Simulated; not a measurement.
# BeK, a composed functional: a self-consistent calculation at fixed positions

Program: an electronic-structure code (development build), plane waves with its own PAW datasets. The system is an isolated atom, molecule or cluster in a periodic box.

## Input

Lengths are in Å, energies in eV and positions fractional. Keys for the starting density, mixing and convergence are left out.

```yaml
crystal:
  lattice:
    - [12.187163, 0.0, 0.0]
    - [0.0, 11.963684, 0.0]
    - [0.0, 0.0, 13.217446]
  atoms:
    - { symbol: Be, position: [0.915774, 0.987344, 0.805397] }
    - { symbol: K, position: [0.87438, 0.857501, 0.987793] }
kpoints:
  mp_grid: { grid: [1, 1, 1], shift: [0.0, 0.0, 0.0] }
magnetization:
  spin_polarized: false
scf:
  occupations: { method: gaussian, width: 0.2218 }
  lower_state_search: "off"
hamiltonian:
  pseudopotentials: { kind: paw }
  xc: { exchange: rpw86, correlation: pbe }
basis:
  ecutwfc: 420
```

## Result

- Free energy: -1646.1431 eV per cell, -823.0715 eV per atom (its zero depends on the PAW datasets)
- Energy extrapolated to zero smearing: -1646.0771 eV per cell
- Valence electrons: 11
- k-points at the start of the run: 1
- Spin: not polarised

Electrons near each atom are the smooth valence density's integral over a sphere (radii in Å: Be 1.31, K 1.40). The spheres may overlap, only waves up to 11 Å⁻¹ are summed, and the values aren't ionic charges.

| Atom | Electrons |
|---|---|
| Be 1 | 1.15 |
| K 2 | 7.82 |

Long-wave Fourier components of the smooth valence density, as its integral over the cell times exp(-iG·r), in electrons:

| h k l | d, Å | Re | Im |
|---|---|---|---|
| 0 0 1 | 13.217 | 9.06 | 2.52 |
| 1 0 0 | 12.187 | 7.63 | 6.95 |
| 0 1 0 | 11.964 | 7.20 | 6.67 |
| 1 0 1 | 8.960 | 4.88 | 7.94 |
| 1 0 -1 | 8.960 | 7.47 | 4.09 |
| 0 1 1 | 8.870 | 5.03 | 8.44 |
| 0 1 -1 | 8.870 | 6.19 | 4.23 |
| 1 1 0 | 8.537 | 0.57 | 8.95 |
| 1 -1 0 | 8.537 | 9.58 | -0.05 |
| 1 1 1 | 7.171 | -1.90 | 9.22 |
| 1 1 -1 | 7.171 | 1.02 | 6.74 |
| 1 -1 1 | 7.171 | 7.52 | 1.40 |
| 1 -1 -1 | 7.171 | 8.80 | -2.58 |
| 0 0 2 | 6.609 | 6.27 | 2.13 |

This state isn't known to be the ground state.
